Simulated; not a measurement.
# Ir4Pr2F4, PBE: a self-consistent calculation at fixed positions

Program: an electronic-structure code (development build), plane waves with its own PAW datasets. The cell is a known structure type with other elements put in, then strained and with its atoms displaced. It was generated, and needn't be a real material.

## Input

Lengths are in Å, energies in eV and positions fractional. Keys for the starting density, mixing and convergence are left out.

```yaml
crystal:
  lattice:
    - [6.087822, 0.056117, 0.035884]
    - [0.056117, 6.018545, 0.091657]
    - [0.025439, 0.064976, 4.223818]
  atoms:
    - { symbol: Ir, position: [0.151713, 0.657333, 0.493126] }
    - { symbol: Ir, position: [0.338719, 0.157418, 0.501463] }
    - { symbol: Ir, position: [0.833572, 0.340715, 0.496444] }
    - { symbol: Ir, position: [0.663244, 0.841964, 0.498738] }
    - { symbol: Pr, position: [0.001075, 0.996139, 0.000273] }
    - { symbol: Pr, position: [0.499032, 0.498553, 0.003154] }
    - { symbol: F, position: [0.35732, 0.859955, 0.492989] }
    - { symbol: F, position: [0.138516, 0.363888, 0.4946] }
    - { symbol: F, position: [0.637098, 0.138302, 0.497129] }
    - { symbol: F, position: [0.859321, 0.633182, 0.497185] }
kpoints:
  mp_grid: { grid: [3, 3, 4], shift: [0.0, 0.5, 0.0] }
magnetization:
  spin_polarized: false
scf:
  occupations: { method: fermi_dirac }
  lower_state_search: "off"
hamiltonian:
  pseudopotentials: { kind: paw }
  xc: pbe
basis:
  ecutwfc: 420
```

## Result

- Free energy: -64813.6586 eV per cell, -6481.3659 eV per atom (its zero depends on the PAW datasets)
- Energy extrapolated to zero smearing: -64813.1955 eV per cell
- Valence electrons: 122
- k-points at the start of the run: 19
- Spin: not polarised

Electrons near each atom are the smooth valence density's integral over a sphere (radii in Å: Ir 1.40, Pr 1.40, F 0.96). The spheres may overlap, only waves up to 11 Å⁻¹ are summed, and the values aren't ionic charges.

| Atom | Electrons |
|---|---|
| Ir 1 | 17.54 |
| Ir 2 | 17.52 |
| Ir 3 | 17.50 |
| Ir 4 | 17.47 |
| Pr 5 | 10.52 |
| Pr 6 | 10.52 |
| F 7 | 7.22 |
| F 8 | 7.28 |
| F 9 | 7.30 |
| F 10 | 7.35 |

Long-wave Fourier components of the smooth valence density, as its integral over the cell times exp(-iG·r), in electrons:

| h k l | d, Å | Re | Im |
|---|---|---|---|
| 1 0 0 | 6.087 | 0.51 | 0.61 |
| 0 1 0 | 6.016 | -0.17 | 0.05 |
| 1 1 0 | 4.318 | -8.20 | 0.81 |
| 1 -1 0 | 4.240 | -8.21 | -1.56 |
| 0 0 1 | 4.222 | -58.7 | -1.68 |
| 0 1 1 | 3.506 | 0.57 | 0.71 |
| 1 0 1 | 3.488 | -0.59 | -0.91 |
| 1 0 -1 | 3.451 | -0.16 | -0.37 |
| 0 1 -1 | 3.408 | -0.25 | -0.31 |
| 1 1 1 | 3.065 | 32.0 | -0.41 |
| 2 0 0 | 3.043 | -10.1 | -0.79 |
| 1 -1 -1 | 3.012 | 31.1 | -0.01 |
| 0 2 0 | 3.008 | -8.15 | 0.27 |
| 1 1 -1 | 2.975 | 30.8 | 0.00 |

This state isn't known to be the ground state.
